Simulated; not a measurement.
# Ba3In2Br2O5, BLYP: a self-consistent calculation at fixed positions

Program: an electronic-structure code (development build), plane waves with its own PAW datasets. The cell is a known structure type with other elements put in, then strained and with its atoms displaced. It was generated, and needn't be a real material.

## Input

Lengths are in Å, energies in eV and positions fractional. Keys for the starting density, mixing and convergence are left out.

```yaml
crystal:
  lattice:
    - [0.083803, 4.272699, 0.012129]
    - [4.202746, 0.083803, 0.004968]
    - [2.128657, 2.14256, -12.626341]
  atoms:
    - { symbol: Ba, position: [0.48474, 0.505303, 0.983522] }
    - { symbol: Ba, position: [0.327968, 0.325639, 0.33352] }
    - { symbol: Ba, position: [0.672419, 0.67087, 0.665312] }
    - { symbol: In, position: [0.025286, 0.092157, 0.839504] }
    - { symbol: In, position: [0.907445, 0.928743, 0.174326] }
    - { symbol: Br, position: [0.207625, 0.183958, 0.600929] }
    - { symbol: Br, position: [0.807146, 0.747144, 0.41227] }
    - { symbol: O, position: [0.605416, 0.102783, 0.804877] }
    - { symbol: O, position: [0.101967, 0.595795, 0.801477] }
    - { symbol: O, position: [0.399766, 0.891709, 0.192833] }
    - { symbol: O, position: [0.934947, 0.389188, 0.183812] }
    - { symbol: O, position: [0.010412, 0.949586, 0.002996] }
kpoints:
  mp_grid: { grid: [4, 4, 2], shift: [0.0, 0.0, 0.0] }
magnetization:
  spin_polarized: true
scf:
  occupations: { method: gaussian, width: 0.0406 }
hamiltonian:
  pseudopotentials: { kind: paw }
  xc: blyp
basis:
  ecutwfc: 420
```

## Result

- Free energy: -37580.0155 eV per cell, -3131.6680 eV per atom (its zero depends on the PAW datasets)
- Energy extrapolated to zero smearing: -37580.0155 eV per cell
- Valence electrons: 100
- k-points at the start of the run: 20
- Spin: collinear, with every site's spin moment under 0.01 μB

Electrons near each atom are the smooth valence density's integral over a sphere (radii in Å: Ba 1.40, In 1.40, Br 1.40, O 0.95). The spheres may overlap, only waves up to 11 Å⁻¹ are summed, and the values aren't ionic charges.

| Atom | Electrons |
|---|---|
| Ba 1 | 7.33 |
| Ba 2 | 7.44 |
| Ba 3 | 7.46 |
| In 4 | 11.85 |
| In 5 | 11.73 |
| Br 6 | 6.26 |
| Br 7 | 6.25 |
| O 8 | 5.71 |
| O 9 | 5.66 |
| O 10 | 5.65 |
| O 11 | 5.68 |
| O 12 | 5.66 |

Long-wave Fourier components of the smooth valence density, as its integral over the cell times exp(-iG·r), in electrons:

| h k l | d, Å | Re | Im |
|---|---|---|---|
| 0 0 1 | 12.635 | 15.6 | 0.96 |
| 0 0 2 | 6.317 | -18.6 | 0.90 |
| 1 0 0 | 4.214 | 15.3 | 1.72 |
| 0 0 3 | 4.212 | -14.1 | 2.24 |
| 1 0 1 | 4.207 | 10.4 | 0.18 |
| 0 1 0 | 4.145 | 12.4 | 0.85 |
| 0 1 1 | 4.142 | 13.3 | -0.66 |
| 1 0 -1 | 3.817 | 7.73 | 0.62 |
| 1 0 2 | 3.800 | 0.48 | -1.42 |
| 0 1 -1 | 3.762 | 4.07 | 0.93 |
| 0 1 2 | 3.756 | 2.71 | 0.12 |
| 1 0 -2 | 3.271 | -8.34 | -1.51 |
| 1 0 3 | 3.253 | -11.1 | -4.67 |
| 0 1 -2 | 3.234 | -11.1 | 3.73 |

This state isn't known to be the ground state.
